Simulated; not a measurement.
# Co6B3SiY2, a composed functional: a self-consistent calculation at fixed positions

Program: an electronic-structure code (development build), plane waves with its own PAW datasets. The cell is a crystal's, with a point defect. It was generated, and needn't be a real material.

## Input

Lengths are in Å, energies in eV and positions fractional. Keys for the starting density, mixing and convergence are left out.

```yaml
crystal:
  lattice:
    - [2.559841, 4.400741, -0.050494]
    - [-2.525028, 4.344501, 3.143178]
    - [2.421431, -4.356971, 3.077035]
  atoms:
    - { symbol: Co, position: [0.482882, 0.510429, 0.997517] }
    - { symbol: Co, position: [0.496696, 0.992084, 0.502862] }
    - { symbol: Co, position: [0.474549, 0.260272, 0.251757] }
    - { symbol: Co, position: [0.498119, 0.74726, 0.742934] }
    - { symbol: Co, position: [0.991891, 0.500284, 0.997328] }
    - { symbol: Co, position: [0.014847, 0.99877, 0.512135] }
    - { symbol: B, position: [0.333444, 0.67745, 0.341564] }
    - { symbol: Si, position: [0.324846, 0.174943, 0.840681] }
    - { symbol: B, position: [0.680671, 0.829373, 0.163088] }
    - { symbol: B, position: [0.667739, 0.329385, 0.670186] }
    - { symbol: "Y", position: [0.99527, 0.998896, 0.998002] }
    - { symbol: "Y", position: [0.996461, 0.507777, 0.50345] }
kpoints:
  mp_grid: { grid: [4, 4, 4], shift: [0.0, 0.0, 0.0] }
magnetization:
  spin_polarized: false
scf:
  occupations: { method: tetrahedron }
  lower_state_search: "off"
hamiltonian:
  pseudopotentials: { kind: paw }
  xc: { exchange: { rpw86: 0.61, b88: 0.39 }, correlation: lda }
basis:
  ecutwfc: 420
```

## Result

- Free energy: -40033.8875 eV per cell, -3336.1573 eV per atom (its zero depends on the PAW datasets)
- Valence electrons: 137
- k-points at the start of the run: 36
- Spin: not polarised

Electrons near each atom are the smooth valence density's integral over a sphere (radii in Å: Co 1.39, B 1.15, Si 1.40, Y 1.40). The spheres may overlap, only waves up to 11 Å⁻¹ are summed, and the values aren't ionic charges.

| Atom | Electrons |
|---|---|
| Co 1 | 17.37 |
| Co 2 | 17.39 |
| Co 3 | 17.38 |
| Co 4 | 17.47 |
| Co 5 | 17.46 |
| Co 6 | 17.45 |
| B 7 | 3.02 |
| Si 8 | 5.14 |
| B 9 | 2.89 |
| B 10 | 2.92 |
| Y 11 | 9.06 |
| Y 12 | 9.03 |

Long-wave Fourier components of the smooth valence density, as its integral over the cell times exp(-iG·r), in electrons:

| h k l | d, Å | Re | Im |
|---|---|---|---|
| 0 1 0 | 5.114 | -1.03 | 2.10 |
| 0 0 1 | 4.986 | -0.54 | 2.52 |
| 1 0 0 | 4.399 | -18.2 | -4.79 |
| 1 1 -1 | 4.375 | -18.8 | 0.35 |
| 0 1 -1 | 4.324 | -18.7 | -2.39 |
| 1 0 -1 | 3.978 | 2.90 | 0.12 |
| 1 1 0 | 3.901 | -1.01 | -1.92 |
| 0 1 1 | 3.109 | -60.6 | 0.57 |
| 1 -1 0 | 2.960 | 2.68 | 0.83 |
| 1 2 -1 | 2.914 | -1.02 | 2.80 |
| 1 1 -2 | 2.896 | 1.87 | -0.86 |
| 1 0 1 | 2.879 | -0.95 | 1.83 |
| 0 2 -1 | 2.643 | -0.91 | -4.01 |
| 0 1 -2 | 2.589 | -0.08 | 4.51 |

This state isn't known to be the ground state.
